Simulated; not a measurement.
# Mo2Os4, a composed functional: a self-consistent calculation at fixed positions

Program: an electronic-structure code (development build), plane waves with its own PAW datasets. The cell is a known structure type with other elements put in, at an estimated volume. It was generated, and needn't be a real material.

## Input

Lengths are in Å, energies in eV and positions fractional. Keys for the starting density, mixing and convergence are left out.

```yaml
crystal:
  lattice:
    - [0.0, 3.583656, 3.583656]
    - [3.583656, 0.0, 3.583656]
    - [3.583656, 3.583656, 0.0]
  atoms:
    - { symbol: Mo, position: [0.0, 0.0, 0.0] }
    - { symbol: Mo, position: [0.25, 0.25, 0.25] }
    - { symbol: Os, position: [0.625, 0.625, 0.625] }
    - { symbol: Os, position: [0.125, 0.625, 0.625] }
    - { symbol: Os, position: [0.625, 0.625, 0.125] }
    - { symbol: Os, position: [0.625, 0.125, 0.625] }
kpoints:
  mp_grid: { grid: [4, 4, 4], shift: [0.0, 0.0, 0.0] }
magnetization:
  spin_polarized: false
scf:
  occupations: { method: methfessel_paxton, width: 0.1883 }
  lower_state_search: "off"
hamiltonian:
  pseudopotentials: { kind: paw }
  xc: { exchange: { b88: 0.79, rpbe: 0.21 }, correlation: pbe }
basis:
  ecutwfc: 420
```

## Result

- Free energy: -55608.5072 eV per cell, -9268.0845 eV per atom (its zero depends on the PAW datasets)
- Energy extrapolated to zero smearing: -55608.5070 eV per cell
- Valence electrons: 92
- k-points at the start of the run: 8
- Spin: not polarised

Electrons near each atom are the smooth valence density's integral over a sphere (radii in Å: Mo 1.40, Os 1.40). The spheres may overlap, only waves up to 11 Å⁻¹ are summed, and the values aren't ionic charges.

| Atom | Electrons |
|---|---|
| Mo 1 | 12.48 |
| Mo 2 | 12.48 |
| Os 3 | 15.34 |
| Os 4 | 15.34 |
| Os 5 | 15.34 |
| Os 6 | 15.34 |

Long-wave Fourier components of the smooth valence density, as its integral over the cell times exp(-iG·r), in electrons:

| h k l | d, Å | Re | Im |
|---|---|---|---|
| 0 0 1 | 4.138 | -6.53 | 6.53 |
| 0 1 0 | 4.138 | -6.53 | 6.53 |
| 1 0 0 | 4.138 | -6.53 | 6.53 |
| 1 1 1 | 4.138 | -6.53 | -6.53 |
| 0 1 -1 | 2.534 | 12.5 | 0.00 |
| 1 0 -1 | 2.534 | 12.5 | 0.00 |
| 1 1 2 | 2.534 | 12.5 | 0.00 |
| 1 2 1 | 2.534 | 12.5 | 0.00 |
| 1 -1 0 | 2.534 | 12.5 | 0.00 |
| 2 1 1 | 2.534 | 12.5 | 0.00 |
| 0 1 2 | 2.161 | 13.1 | 13.1 |
| 0 2 1 | 2.161 | 13.1 | 13.1 |
| 1 0 2 | 2.161 | 13.1 | 13.1 |
| 1 1 -1 | 2.161 | 13.1 | -13.1 |

This state isn't known to be the ground state.
